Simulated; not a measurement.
# Si6Sn8Na2, a composed functional: a self-consistent calculation at fixed positions

Program: an electronic-structure code (development build), plane waves with its own PAW datasets. The cell is a crystal's, with a point defect. It was generated, and needn't be a real material.

## Input

Lengths are in Å, energies in eV and positions fractional. Keys for the starting density, mixing and convergence are left out.

```yaml
crystal:
  lattice:
    - [4.571769, 0.004932, -0.000266]
    - [-2.281613, 3.960257, -0.002926]
    - [-0.00122, -0.0162, 20.991225]
  atoms:
    - { symbol: Si, position: [0.29007, 0.689744, 0.341716] }
    - { symbol: Si, position: [0.692365, 0.387591, 0.856525] }
    - { symbol: Sn, position: [0.954969, 0.015535, 0.033977] }
    - { symbol: Na, position: [0.016588, 0.014703, 0.529089] }
    - { symbol: Si, position: [0.03102, 0.970246, 0.147693] }
    - { symbol: Si, position: [0.055367, 0.045053, 0.667376] }
    - { symbol: Si, position: [0.35061, 0.658298, 0.484531] }
    - { symbol: Si, position: [0.684461, 0.326211, 0.965405] }
    - { symbol: Sn, position: [0.631862, 0.316477, 0.415544] }
    - { symbol: Sn, position: [0.32616, 0.702707, 0.899566] }
    - { symbol: Sn, position: [0.964822, 0.961514, 0.294067] }
    - { symbol: Sn, position: [0.000549, 0.035205, 0.790226] }
    - { symbol: Sn, position: [0.581451, 0.316149, 0.116447] }
    - { symbol: Sn, position: [0.401732, 0.724979, 0.626852] }
    - { symbol: Na, position: [0.341583, 0.618959, 0.201196] }
    - { symbol: Sn, position: [0.664793, 0.381522, 0.696399] }
kpoints:
  mp_grid: { grid: [5, 5, 1], shift: [0.5, 0.5, 0.5] }
magnetization:
  spin_polarized: false
scf:
  occupations: { method: gaussian, width: 0.086 }
  lower_state_search: "off"
hamiltonian:
  pseudopotentials: { kind: paw }
  xc: { exchange: r2scan, correlation: pbe }
basis:
  ecutwfc: 500
```

## Result

- Free energy: -55108.4560 eV per cell, -3444.2785 eV per atom (its zero depends on the PAW datasets)
- Energy extrapolated to zero smearing: -55108.4407 eV per cell
- Valence electrons: 154
- k-points at the start of the run: 13
- Spin: not polarised

Electrons near each atom are the smooth valence density's integral over a sphere (radii in Å: Si 1.40, Sn 1.40, Na 1.40). The spheres may overlap, only waves up to 11 Å⁻¹ are summed, and the values aren't ionic charges.

| Atom | Electrons |
|---|---|
| Si 1 | 3.11 |
| Si 2 | 3.34 |
| Sn 3 | 12.26 |
| Na 4 | 8.39 |
| Si 5 | 3.58 |
| Si 6 | 3.53 |
| Si 7 | 3.03 |
| Si 8 | 3.26 |
| Sn 9 | 12.06 |
| Sn 10 | 12.19 |
| Sn 11 | 12.18 |
| Sn 12 | 12.19 |
| Sn 13 | 12.42 |
| Sn 14 | 12.31 |
| Na 15 | 8.43 |
| Sn 16 | 12.38 |

Long-wave Fourier components of the smooth valence density, as its integral over the cell times exp(-iG·r), in electrons:

| h k l | d, Å | Re | Im |
|---|---|---|---|
| 0 0 1 | 20.991 | 3.01 | 5.63 |
| 0 0 2 | 10.496 | -6.86 | -8.23 |
| 0 0 3 | 6.997 | 5.43 | -6.80 |
| 0 0 4 | 5.248 | -11.5 | 2.86 |
| 0 0 5 | 4.198 | -9.14 | -9.72 |
| 1 0 0 | 3.964 | 0.05 | 3.28 |
| 0 1 0 | 3.963 | 11.0 | -1.85 |
| 1 -1 0 | 3.956 | 16.1 | -1.30 |
| 1 0 -1 | 3.896 | 2.19 | -1.38 |
| 0 1 -1 | 3.895 | 6.25 | 0.73 |
| 1 0 1 | 3.894 | 6.08 | -3.00 |
| 0 1 1 | 3.893 | -2.00 | -1.45 |
| 1 -1 1 | 3.889 | -2.73 | -1.13 |
| 1 -1 -1 | 3.888 | 6.55 | 9.48 |

This state isn't known to be the ground state.
